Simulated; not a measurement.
# Si3Sr, a composed functional: a self-consistent calculation at fixed positions

Program: an electronic-structure code (development build), plane waves with its own PAW datasets. The cell is a crystal's, with a point defect. It was generated, and needn't be a real material.

## Input

Lengths are in Å, energies in eV and positions fractional. Keys for the starting density, mixing and convergence are left out.

```yaml
crystal:
  lattice:
    - [0.051518, 4.269218, -0.018027]
    - [4.155151, 0.051518, 0.025137]
    - [2.074485, 2.181058, -4.900288]
  atoms:
    - { symbol: Si, position: [0.806878, 0.258282, 0.522084] }
    - { symbol: Si, position: [0.258105, 0.868008, 0.440551] }
    - { symbol: Si, position: [0.449427, 0.489651, 0.143612] }
    - { symbol: Sr, position: [0.964544, 0.9618, 0.054568] }
kpoints:
  mp_grid: { grid: [5, 5, 4], shift: [0.5, 0.0, 0.5] }
magnetization:
  spin_polarized: false
scf:
  occupations: { method: fermi_dirac }
  lower_state_search: "off"
hamiltonian:
  pseudopotentials: { kind: paw }
  xc: { exchange: rpw86, correlation: pbe }
basis:
  ecutwfc: 420
```

## Result

- Free energy: -5523.4009 eV per cell, -1380.8502 eV per atom (its zero depends on the PAW datasets)
- Energy extrapolated to zero smearing: -5523.3692 eV per cell
- Valence electrons: 22
- k-points at the start of the run: 50
- Spin: not polarised

Electrons near each atom are the smooth valence density's integral over a sphere (radii in Å: Si 1.40, Sr 1.40). The spheres may overlap, only waves up to 11 Å⁻¹ are summed, and the values aren't ionic charges.

| Atom | Electrons |
|---|---|
| Si 1 | 3.09 |
| Si 2 | 3.31 |
| Si 3 | 3.29 |
| Sr 4 | 8.27 |

Long-wave Fourier components of the smooth valence density, as the integral over the cell of the density times exp(-iG·r), in electrons:

| h k l | d, Å | Re | Im |
|---|---|---|---|
| 0 0 1 | 4.903 | 3.47 | -4.95 |
| 1 0 1 | 3.926 | 2.89 | 0.45 |
| 1 0 0 | 3.901 | 4.64 | 0.69 |
| 0 1 0 | 3.842 | 5.14 | 0.94 |
| 0 1 1 | 3.808 | 4.32 | 0.80 |
| 1 1 1 | 3.014 | 3.61 | 1.08 |
| 1 -1 0 | 2.941 | 3.74 | -0.17 |
| 1 0 2 | 2.606 | 4.19 | -1.03 |
| 1 0 -1 | 2.584 | 3.13 | 1.45 |
| 0 1 -1 | 2.584 | 2.24 | 1.92 |
| 1 1 0 | 2.571 | 4.92 | 1.13 |
| 1 1 2 | 2.565 | 4.78 | -1.85 |
| 0 1 2 | 2.554 | 3.34 | -0.94 |
| 1 -1 1 | 2.538 | 4.61 | -1.32 |

This state isn't known to be the ground state.
